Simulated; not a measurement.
# Co2Ge2La2, HSE06: a self-consistent calculation at fixed positions

Program: an electronic-structure code (development build), plane waves with its own PAW datasets. The cell is a known structure type with other elements put in, then strained and with its atoms displaced. It was generated, and needn't be a real material.

## Input

Lengths are in Å, energies in eV and positions fractional. Keys for the starting density, mixing and convergence are left out.

```yaml
crystal:
  lattice:
    - [4.211452, 0.009431, -0.001837]
    - [0.009431, 4.195086, -0.003331]
    - [-0.003036, -0.005504, 6.964484]
  atoms:
    - { symbol: Co, position: [0.090727, 0.073012, 0.999835] }
    - { symbol: Co, position: [0.510593, 0.509934, 0.049068] }
    - { symbol: Ge, position: [0.978501, 0.433138, 0.842377] }
    - { symbol: Ge, position: [0.518736, 0.033668, 0.193851] }
    - { symbol: La, position: [0.017033, 0.547031, 0.310923] }
    - { symbol: La, position: [0.524422, 0.003435, 0.654602] }
kpoints:
  mp_grid: { grid: [3, 3, 2], shift: [0, 0, 0] }
magnetization:
  spin_polarized: false
scf:
  occupations: { method: fermi_dirac }
hamiltonian:
  pseudopotentials: { kind: paw }
  xc: hse06
basis:
  ecutwfc: 420
```

## Result

The hybrid ran on the mesh above. Its free energy and density were then corrected to a 4×4×3 mesh, by adding the change that a PBE run showed between the two meshes.

- Free energy: -31349.0092 eV per cell, -5224.8349 eV per atom (its zero depends on the PAW datasets)
- Valence electrons: 84
- k-points at the start of the run: 10
- Spin: not polarised

Electrons near each atom are the smooth valence density's integral over a sphere (radii in Å: Co 1.39, Ge 1.40, La 1.40). The spheres may overlap, only waves up to 11 Å⁻¹ are summed, and the values aren't ionic charges.

| Atom | Electrons |
|---|---|
| Co 1 | 17.33 |
| Co 2 | 17.00 |
| Ge 3 | 13.60 |
| Ge 4 | 13.39 |
| La 5 | 8.34 |
| La 6 | 8.18 |

Long-wave Fourier components of the smooth valence density, as the integral over the cell of the density times exp(-iG·r), in electrons:

| h k l | d, Å | Re | Im |
|---|---|---|---|
| 0 0 1 | 6.965 | 34.6 | -7.11 |
| 1 0 0 | 4.211 | -2.23 | -3.73 |
| 0 1 0 | 4.195 | -0.51 | -10.9 |
| 1 0 -1 | 3.605 | 2.51 | -19.6 |
| 1 0 1 | 3.602 | 0.67 | 8.29 |
| 0 1 -1 | 3.596 | -6.87 | -4.22 |
| 0 1 1 | 3.591 | -0.21 | -13.7 |
| 0 0 2 | 3.482 | 6.70 | -6.15 |
| 1 1 0 | 2.979 | -5.77 | -12.3 |
| 1 -1 0 | 2.966 | -1.27 | 0.15 |
| 1 1 -1 | 2.740 | 6.24 | -12.5 |
| 1 1 1 | 2.737 | 20.5 | -16.1 |
| 1 -1 1 | 2.729 | 14.8 | -2.36 |
| 1 -1 -1 | 2.728 | 22.5 | 1.83 |

This state isn't known to be the ground state. Spin polarisation was switched off, and a magnetic state may lie much lower.
